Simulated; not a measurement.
# Mg5Pd5Eu, PBEsol: a self-consistent calculation at fixed positions

Program: an electronic-structure code (development build), plane waves with its own PAW datasets. The system is an isolated atom, molecule or cluster in a periodic box.

## Input

Lengths are in Å, energies in eV and positions fractional. Keys for the starting density, mixing and convergence are left out.

```yaml
crystal:
  lattice:
    - [15.923693, 0.0, 0.0]
    - [0.0, 15.923693, 0.0]
    - [0.0, 0.0, 15.923693]
  atoms:
    - { symbol: Mg, position: [0.420237143, 0.360192695, 0.356632145] }
    - { symbol: Mg, position: [0.659621469, 0.360192695, 0.563164601] }
    - { symbol: Pd, position: [0.354167069, 0.360192695, 0.5304242], spin: 1 }
    - { symbol: Pd, position: [0.593551395, 0.360192695, 0.389372546], spin: 1 }
    - { symbol: Mg, position: [0.420237143, 0.639807305, 0.356632145] }
    - { symbol: Mg, position: [0.551228246, 0.5, 0.288081415] }
    - { symbol: Mg, position: [0.659621469, 0.639807305, 0.563164601] }
    - { symbol: Pd, position: [0.354167069, 0.639807305, 0.5304242], spin: 1 }
    - { symbol: Pd, position: [0.593551395, 0.639807305, 0.389372546], spin: 1 }
    - { symbol: Eu, position: [0.5, 0.5, 0.5], spin: 7 }
    - { symbol: Pd, position: [0.61729832, 0.5, 0.664455732], spin: 1 }
kpoints:
  mp_grid: { grid: [1, 1, 1], shift: [0.0, 0.0, 0.0] }
magnetization:
  spin_polarized: true
scf:
  occupations: { method: gaussian, width: 0.0871 }
hamiltonian:
  pseudopotentials: { kind: paw }
  xc: pbesol
total_charge: 1
basis:
  ecutwfc: 420
```

## Result

- Free energy: -52740.3139 eV per cell, -4794.5740 eV per atom (its zero depends on the PAW datasets)
- Energy extrapolated to zero smearing: -52740.2878 eV per cell
- Valence electrons: 156
- k-points at the start of the run: 1
- Spin: collinear
- Total spin moment of the cell: about 7.4 μB

Electrons near each atom are the smooth valence density's integral over a sphere (radii in Å: Mg 1.40, Pd 1.40, Eu 1.40). The spheres may overlap, only waves up to 11 Å⁻¹ are summed, and the values aren't ionic charges. The spin moments are the program's own, from other spheres that don't overlap.

| Atom | Electrons | Spin moment, μB |
|---|---|---|
| Mg 1 | 8.70 | 0.01 |
| Mg 2 | 8.68 | 0.00 |
| Pd 3 | 16.97 | 0.00 |
| Pd 4 | 17.06 | 0.01 |
| Mg 5 | 8.70 | 0.01 |
| Mg 6 | 8.73 | 0.02 |
| Mg 7 | 8.68 | 0.00 |
| Pd 8 | 16.97 | 0.00 |
| Pd 9 | 17.06 | 0.01 |
| Eu 10 | 14.69 | 6.73 |
| Pd 11 | 17.05 | 0.01 |

Long-wave Fourier components of the smooth valence density, as its integral over the cell times exp(-iG·r), in electrons:

| h k l | d, Å | Re | Im |
|---|---|---|---|
| 0 0 1 | 15.924 | -120 | -17.9 |
| 0 1 0 | 15.924 | -114 | 0.00 |
| 1 0 0 | 15.924 | -117 | 13.6 |
| 0 1 1 | 11.260 | 85.2 | 9.17 |
| 0 1 -1 | 11.260 | 85.2 | -9.17 |
| 1 0 1 | 11.260 | 85.2 | 17.8 |
| 1 0 -1 | 11.260 | 90.7 | -24.9 |
| 1 1 0 | 11.260 | 87.3 | -13.9 |
| 1 -1 0 | 11.260 | 87.3 | -13.9 |
| 1 1 1 | 9.194 | -59.7 | -7.93 |
| 1 1 -1 | 9.194 | -68.4 | 17.3 |
| 1 -1 1 | 9.194 | -59.7 | -7.93 |
| 1 -1 -1 | 9.194 | -68.4 | 17.3 |
| 0 0 2 | 7.962 | 45.6 | 15.4 |

This state isn't known to be the ground state.
